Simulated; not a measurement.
# NiNLiSn2V2Fe4, PBE: a self-consistent calculation at fixed positions

Program: an electronic-structure code (development build), plane waves with its own PAW datasets. The cell is a stack of two films. It was generated, and needn't be a real material.

## Input

Lengths are in Å, energies in eV and positions fractional. Keys for the starting density, mixing and convergence are left out.

```yaml
crystal:
  lattice:
    - [4.051767, -0.003049, -0.004503]
    - [2.023241, 3.502022, -0.004635]
    - [-0.013469, -0.008232, 12.105229]
  atoms:
    - { symbol: Ni, position: [0.896033, 0.660622, 0.068037] }
    - { symbol: "N", position: [0.905697, 0.633376, 0.197371] }
    - { symbol: Li, position: [0.220212, 0.973992, 0.194308] }
    - { symbol: Sn, position: [0.281496, 0.246624, 0.431744] }
    - { symbol: Sn, position: [0.633733, 0.528422, 0.747587] }
    - { symbol: V, position: [0.963064, 0.880926, 0.593282] }
    - { symbol: V, position: [0.328498, 0.194937, 0.914056] }
    - { symbol: Fe, position: [0.662131, 0.519968, 0.510119] }
    - { symbol: Fe, position: [0.961395, 0.895907, 0.833236] }
    - { symbol: Fe, position: [0.997947, 0.872209, 0.349775] }
    - { symbol: Fe, position: [0.321802, 0.189374, 0.675138] }
kpoints:
  mp_grid: { grid: [5, 5, 2], shift: [0.0, 0.0, 0.0] }
magnetization:
  spin_polarized: false
scf:
  occupations: { method: fermi_dirac }
  lower_state_search: "off"
hamiltonian:
  pseudopotentials: { kind: paw }
  xc: pbe
basis:
  ecutwfc: 420
```

## Result

- Free energy: -42217.6521 eV per cell, -3837.9684 eV per atom (its zero depends on the PAW datasets)
- Energy extrapolated to zero smearing: -42217.4501 eV per cell
- Valence electrons: 144
- k-points at the start of the run: 26
- Spin: not polarised

Electrons near each atom are the smooth valence density's integral over a sphere (radii in Å: Ni 1.38, N 1.02, Li 1.40, Sn 1.40, V 1.40, Fe 1.40). The spheres may overlap, only waves up to 11 Å⁻¹ are summed, and the values aren't ionic charges.

| Atom | Electrons |
|---|---|
| Ni 1 | 18.26 |
| N 2 | 4.93 |
| Li 3 | 2.84 |
| Sn 4 | 12.68 |
| Sn 5 | 12.72 |
| V 6 | 12.31 |
| V 7 | 11.92 |
| Fe 8 | 15.96 |
| Fe 9 | 15.92 |
| Fe 10 | 15.65 |
| Fe 11 | 16.04 |

Long-wave Fourier components of the smooth valence density, as its integral over the cell times exp(-iG·r), in electrons:

| h k l | d, Å | Re | Im |
|---|---|---|---|
| 0 0 1 | 12.105 | -17.5 | 22.4 |
| 0 0 2 | 6.053 | 5.08 | 4.10 |
| 0 0 3 | 4.035 | -2.61 | -15.1 |
| 1 0 0 | 3.510 | 24.2 | 3.38 |
| 1 1 0 | 3.505 | -15.6 | 15.1 |
| 0 1 0 | 3.503 | 3.46 | 11.9 |
| 1 0 -1 | 3.372 | 6.75 | 18.5 |
| 1 0 1 | 3.370 | 12.8 | -11.9 |
| 1 1 -1 | 3.369 | -20.9 | 3.93 |
| 0 1 -1 | 3.367 | -14.3 | 5.09 |
| 1 1 1 | 3.365 | -14.0 | 12.2 |
| 0 1 1 | 3.364 | 14.1 | 14.8 |
| 1 0 -2 | 3.038 | -12.9 | 2.34 |
| 1 1 -2 | 3.037 | -2.95 | -18.8 |

This state isn't known to be the ground state.
